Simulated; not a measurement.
# CrSe2Li, PBE with spin-orbit coupling: a self-consistent calculation at fixed positions

Program: an electronic-structure code (development build), plane waves with its own PAW datasets. The cell is a known structure type with other elements put in, then strained and with its atoms displaced. It was generated, and needn't be a real material.

## Input

Lengths are in Å, energies in eV and positions fractional. Keys for the starting density, mixing and convergence are left out.

```yaml
crystal:
  lattice:
    - [1.765033, 3.161058, -0.069655]
    - [-1.876229, 3.225257, 0.036765]
    - [-0.185372, -0.033077, 6.148835]
  atoms:
    - { symbol: Cr, position: [0.99609, 0.001935, 0.996672], spin: 3, spin_axis: [-0.03013, -0.00538, 0.99953] }
    - { symbol: Se, position: [0.342447, 0.32883, 0.227718] }
    - { symbol: Se, position: [0.660594, 0.666326, 0.77569] }
    - { symbol: Li, position: [0.000317, 0.011048, 0.502166] }
kpoints:
  mp_grid: { grid: [6, 6, 3], shift: [0.0, 0.5, 0.0] }
magnetization:
  noncollinear: true
  spin_orbit: true
scf:
  occupations: { method: fermi_dirac }
hamiltonian:
  pseudopotentials: { kind: paw_fr }
  xc: pbe
basis:
  ecutwfc: 420
```

## Result

- Free energy: -14524.3707 eV per cell, -3631.0927 eV per atom (its zero depends on the PAW datasets)
- Energy extrapolated to zero smearing: -14524.3687 eV per cell
- Valence electrons: 49
- k-points at the start of the run: 108
- Spin: spinor wavefunctions
- Total spin moment of the cell: about (-0.1, 0.0, 3.0) μB

Electrons near each atom are the smooth valence density's integral over a sphere (radii in Å: Cr 1.40, Se 1.40, Li 1.40). The spheres may overlap, only waves up to 11 Å⁻¹ are summed, and the values aren't ionic charges. The spin moments are the program's own, under a smooth weight round each atom that overlaps its neighbours', so an atom can show some of a neighbour's spin and they needn't add up to the total.

| Atom | Electrons | Spin moment (x, y, z), μB |
|---|---|---|
| Cr 1 | 13.34 | -0.08, -0.01, 2.67 |
| Se 2 | 15.15 | 0.00, 0.00, -0.01 |
| Se 3 | 15.18 | 0.00, 0.00, 0.00 |
| Li 4 | 2.75 | 0.00, 0.00, 0.00 |

Long-wave Fourier components of the smooth valence density, as its integral over the cell times exp(-iG·r), in electrons:

| h k l | d, Å | Re | Im |
|---|---|---|---|
| 0 0 1 | 6.141 | 14.3 | 0.24 |
| 0 1 0 | 3.208 | 0.54 | -0.42 |
| 1 1 0 | 3.192 | 0.96 | -0.08 |
| 1 0 0 | 3.111 | -0.65 | 0.35 |
| 0 0 2 | 3.070 | -9.82 | 0.80 |
| 0 1 1 | 2.899 | -12.6 | 0.14 |
| 1 1 -1 | 2.846 | -12.6 | -0.30 |
| 1 0 -1 | 2.841 | 23.0 | 0.03 |
| 1 1 1 | 2.818 | 24.0 | 0.37 |
| 0 1 -1 | 2.791 | 23.5 | 0.23 |
| 1 0 1 | 2.714 | -11.6 | 0.80 |
| 0 1 2 | 2.272 | 12.7 | 0.05 |
| 1 0 -2 | 2.250 | 22.3 | 0.06 |
| 1 1 -2 | 2.226 | 12.1 | -0.20 |

This state isn't known to be the ground state.
